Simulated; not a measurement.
# Br8GaI3, a composed functional: a self-consistent calculation at fixed positions

Program: an electronic-structure code (development build), plane waves with its own PAW datasets. The cell is a known structure type with other elements put in, at an estimated volume. It was generated, and needn't be a real material.

## Input

Lengths are in Å, energies in eV and positions fractional. Keys for the starting density, mixing and convergence are left out.

```yaml
crystal:
  lattice:
    - [7.221903, 0.0, 0.0]
    - [1.060953, 7.167443, 0.0]
    - [0.990542, 0.081582, 7.873693]
  atoms:
    - { symbol: Br, position: [0.50023, 0.24321, 0.91687] }
    - { symbol: Br, position: [0.49977, 0.75679, 0.08313] }
    - { symbol: Br, position: [0.83411, 0.22296, 0.49312] }
    - { symbol: Br, position: [0.16589, 0.77704, 0.50688] }
    - { symbol: Br, position: [0.71984, 0.70372, 0.43366] }
    - { symbol: Br, position: [0.28016, 0.29628, 0.56634] }
    - { symbol: Ga, position: [0.0, 0.5, 0.5] }
    - { symbol: I, position: [0.0, 0.0, 0.0] }
    - { symbol: I, position: [0.65577, 0.2333, 0.16952] }
    - { symbol: I, position: [0.34423, 0.7667, 0.83048] }
    - { symbol: Br, position: [0.10925, 0.46646, 0.20112] }
    - { symbol: Br, position: [0.89075, 0.53354, 0.79888] }
kpoints:
  mp_grid: { grid: [3, 3, 3], shift: [0.5, 0.0, 0.0] }
magnetization:
  spin_polarized: false
scf:
  occupations: { method: methfessel_paxton, width: 0.0685 }
  lower_state_search: "off"
hamiltonian:
  pseudopotentials: { kind: paw }
  xc:
    exchange: { pbe: { weight: 1.0, kappa: 0.766, mu: 0.1697 } }
    correlation: lda
basis:
  ecutwfc: 420
```

## Result

- Free energy: -48738.5644 eV per cell, -4061.5470 eV per atom (its zero depends on the PAW datasets)
- Energy extrapolated to zero smearing: -48738.5614 eV per cell
- Valence electrons: 120
- k-points at the start of the run: 14
- Spin: not polarised

Electrons near each atom are the smooth valence density's integral over a sphere (radii in Å: Br 1.40, Ga 1.40, I 1.40). The spheres may overlap, only waves up to 11 Å⁻¹ are summed, and the values aren't ionic charges.

| Atom | Electrons |
|---|---|
| Br 1 | 6.09 |
| Br 2 | 6.09 |
| Br 3 | 6.04 |
| Br 4 | 6.04 |
| Br 5 | 6.03 |
| Br 6 | 6.03 |
| Ga 7 | 12.27 |
| I 8 | 14.96 |
| I 9 | 15.00 |
| I 10 | 15.00 |
| Br 11 | 6.04 |
| Br 12 | 6.04 |

Long-wave Fourier components of the smooth valence density, as its integral over the cell times exp(-iG·r), in electrons:

| h k l | d, Å | Re | Im |
|---|---|---|---|
| 0 0 1 | 7.874 | 9.11 | 0.00 |
| 0 1 0 | 7.167 | -6.13 | 0.00 |
| 1 0 0 | 7.091 | 11.4 | 0.00 |
| 1 0 1 | 5.621 | 3.54 | 0.00 |
| 1 1 0 | 5.448 | 14.9 | 0.00 |
| 0 1 1 | 5.328 | 7.40 | 0.00 |
| 0 1 -1 | 5.273 | 42.1 | 0.00 |
| 1 0 -1 | 4.976 | -32.1 | 0.00 |
| 1 -1 0 | 4.713 | -25.1 | 0.00 |
| 1 1 1 | 4.710 | 42.1 | 0.00 |
| 1 1 -1 | 4.281 | 16.9 | 0.00 |
| 1 -1 1 | 4.183 | 9.48 | 0.00 |
| 0 0 2 | 3.937 | 20.8 | 0.00 |
| 1 -1 -1 | 3.917 | 8.64 | 0.00 |

This state isn't known to be the ground state.
